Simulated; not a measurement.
# F6CuSn, r2SCAN +U: a self-consistent calculation at fixed positions

Program: an electronic-structure code (development build), plane waves with its own PAW datasets. The cell is strained, with displaced atoms. It was generated, and needn't be a real material.

## Input

Lengths are in Å, energies in eV and positions fractional. Keys for the starting density, mixing and convergence are left out.

```yaml
crystal:
  lattice:
    - [2.49141, 4.355262, -0.001208]
    - [-2.493427, 4.356427, -0.054808]
    - [-2.444622, 1.423486, 4.405392]
  atoms:
    - { symbol: F, position: [0.375135, 0.583681, 0.211357] }
    - { symbol: F, position: [0.012354, 0.173618, 0.215524] }
    - { symbol: F, position: [0.785379, 0.760452, 0.242536] }
    - { symbol: F, position: [0.646087, 0.402169, 0.78834] }
    - { symbol: F, position: [0.015068, 0.794988, 0.761389] }
    - { symbol: F, position: [0.211117, 0.211994, 0.795854] }
    - { symbol: Cu, position: [0.481379, 0.027097, 0.452484] }
    - { symbol: Sn, position: [0.052039, 0.97059, 0.020941] }
kpoints:
  mp_grid: { grid: [4, 5, 4], shift: [0.0, 0.5, 0.0] }
magnetization:
  spin_polarized: true
scf:
  occupations: { method: fermi_dirac }
hamiltonian:
  pseudopotentials: { kind: paw }
  xc: r2scan
  hubbard:
    projectors: all-electron-ortho-atomic
    sites: [{ species: Cu, l: d, u_eff: 6.55 }]
basis:
  ecutwfc: 500
```

## Result

- Free energy: -17521.4648 eV per cell, -2190.1831 eV per atom (its zero depends on the PAW datasets)
- Energy extrapolated to zero smearing: -17521.4648 eV per cell
- Valence electrons: 75
- k-points at the start of the run: 42
- Spin: collinear
- Total spin moment of the cell: about 1.0 μB

Electrons near each atom are the smooth valence density's integral over a sphere (radii in Å: F 0.96, Cu 1.40, Sn 1.40). The spheres may overlap, only waves up to 11 Å⁻¹ are summed, and the values aren't ionic charges. The spin moments are the program's own, from other spheres that don't overlap.

| Atom | Electrons | Spin moment, μB |
|---|---|---|
| F 1 | 7.11 | 0.00 |
| F 2 | 6.94 | 0.01 |
| F 3 | 6.71 | 0.05 |
| F 4 | 6.81 | 0.01 |
| F 5 | 6.75 | 0.01 |
| F 6 | 6.86 | 0.01 |
| Cu 7 | 17.52 | 0.89 |
| Sn 8 | 15.53 | 0.00 |

Eigenvalues of the Hubbard occupation matrices (spin up; spin down):

- Cu 7 3d: 0.99 0.99 0.99 0.99 0.99; 0.11 0.99 0.99 1.00 1.00

Long-wave Fourier components of the smooth valence density, as its integral over the cell times exp(-iG·r), in electrons:

| h k l | d, Å | Re | Im |
|---|---|---|---|
| 0 0 1 | 4.441 | 1.68 | -6.06 |
| 1 1 0 | 4.156 | -0.82 | -1.87 |
| 1 0 0 | 4.129 | 0.76 | -5.42 |
| 0 1 1 | 4.085 | -0.04 | -3.64 |
| 0 1 0 | 3.671 | 20.3 | -0.75 |
| 1 1 1 | 3.624 | 21.8 | 0.24 |
| 1 0 -1 | 3.607 | 21.4 | -6.73 |
| 1 1 -1 | 2.662 | 24.2 | -6.47 |
| 1 0 1 | 2.655 | 21.4 | 1.65 |
| 0 1 2 | 2.607 | 25.1 | 3.72 |
| 1 2 1 | 2.509 | 3.55 | -1.59 |
| 2 1 0 | 2.509 | 13.2 | -2.89 |
| 1 -1 -1 | 2.492 | 4.59 | 0.57 |
| 0 1 -1 | 2.295 | -11.3 | 5.75 |

This state isn't known to be the ground state.
